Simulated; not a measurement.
# EuS2Pb, a composed functional: a self-consistent calculation at fixed positions

Program: an electronic-structure code (development build), plane waves with its own PAW datasets. The cell is a known structure type with other elements put in, then strained and with its atoms displaced. It was generated, and needn't be a real material.

## Input

Lengths are in Å, energies in eV and positions fractional. Keys for the starting density, mixing and convergence are left out.

```yaml
crystal:
  lattice:
    - [1.959886, 3.312749, 0.028239]
    - [-1.884215, 3.26906, 0.04141]
    - [-1.933794, 1.149483, 7.262611]
  atoms:
    - { symbol: Eu, position: [0.564965, 0.948378, 0.50438], spin: 7.0 }
    - { symbol: S, position: [0.300108, 0.502371, 0.709799] }
    - { symbol: S, position: [0.792494, 0.467964, 0.29543] }
    - { symbol: Pb, position: [0.059826, 0.951105, 0.024085] }
kpoints:
  mp_grid: { grid: [3, 4, 2], shift: [0, 0, 0] }
magnetization:
  spin_polarized: true
scf:
  occupations: { method: fermi_dirac }
hamiltonian:
  pseudopotentials: { kind: paw }
  xc: { exchange: pbe, correlation: pbe, exx: { coeff: 0.098 } }
basis:
  ecutwfc: 420
```

## Result

The hybrid ran on the mesh above. Its free energy and density were then corrected to a 5×6×3 mesh, by adding the change that a PBE run showed between the two meshes.

- Free energy: -22482.1380 eV per cell, -5620.5345 eV per atom (its zero depends on the PAW datasets)
- Valence electrons: 43
- k-points at the start of the run: 14
- Spin: collinear
- Total spin moment of the cell: about 6.9 μB

Electrons near each atom are the smooth valence density's integral over a sphere (radii in Å: Eu 1.40, S 1.32, Pb 1.40). The spheres may overlap, only waves up to 11 Å⁻¹ are summed, and the values aren't ionic charges. The spin moments are the program's own, from other spheres that don't overlap.

| Atom | Electrons | Spin moment, μB |
|---|---|---|
| Eu 1 | 15.08 | 6.53 |
| S 2 | 5.45 | -0.03 |
| S 3 | 5.48 | -0.01 |
| Pb 4 | 11.83 | 0.03 |

Long-wave Fourier components of the smooth valence density, as its integral over the cell times exp(-iG·r), in electrons:

| h k l | d, Å | Re | Im |
|---|---|---|---|
| 0 0 1 | 7.243 | -5.82 | -1.33 |
| 0 0 2 | 3.622 | 13.6 | -3.04 |
| 1 0 0 | 3.315 | -2.25 | 1.24 |
| 0 1 1 | 3.257 | -1.04 | -1.75 |
| 1 1 0 | 3.243 | -1.56 | 0.16 |
| 1 0 -1 | 3.199 | 11.8 | -4.06 |
| 1 1 1 | 3.167 | 12.1 | -1.61 |
| 0 1 0 | 3.131 | 11.3 | 5.05 |
| 1 0 1 | 2.858 | 19.2 | -8.94 |
| 0 1 2 | 2.832 | 20.3 | 2.77 |
| 1 1 -1 | 2.788 | 20.2 | -0.76 |
| 1 1 2 | 2.650 | -0.90 | -1.54 |
| 1 0 -2 | 2.649 | 0.53 | 1.94 |
| 0 1 -1 | 2.600 | -0.80 | 0.03 |

This state isn't known to be the ground state.
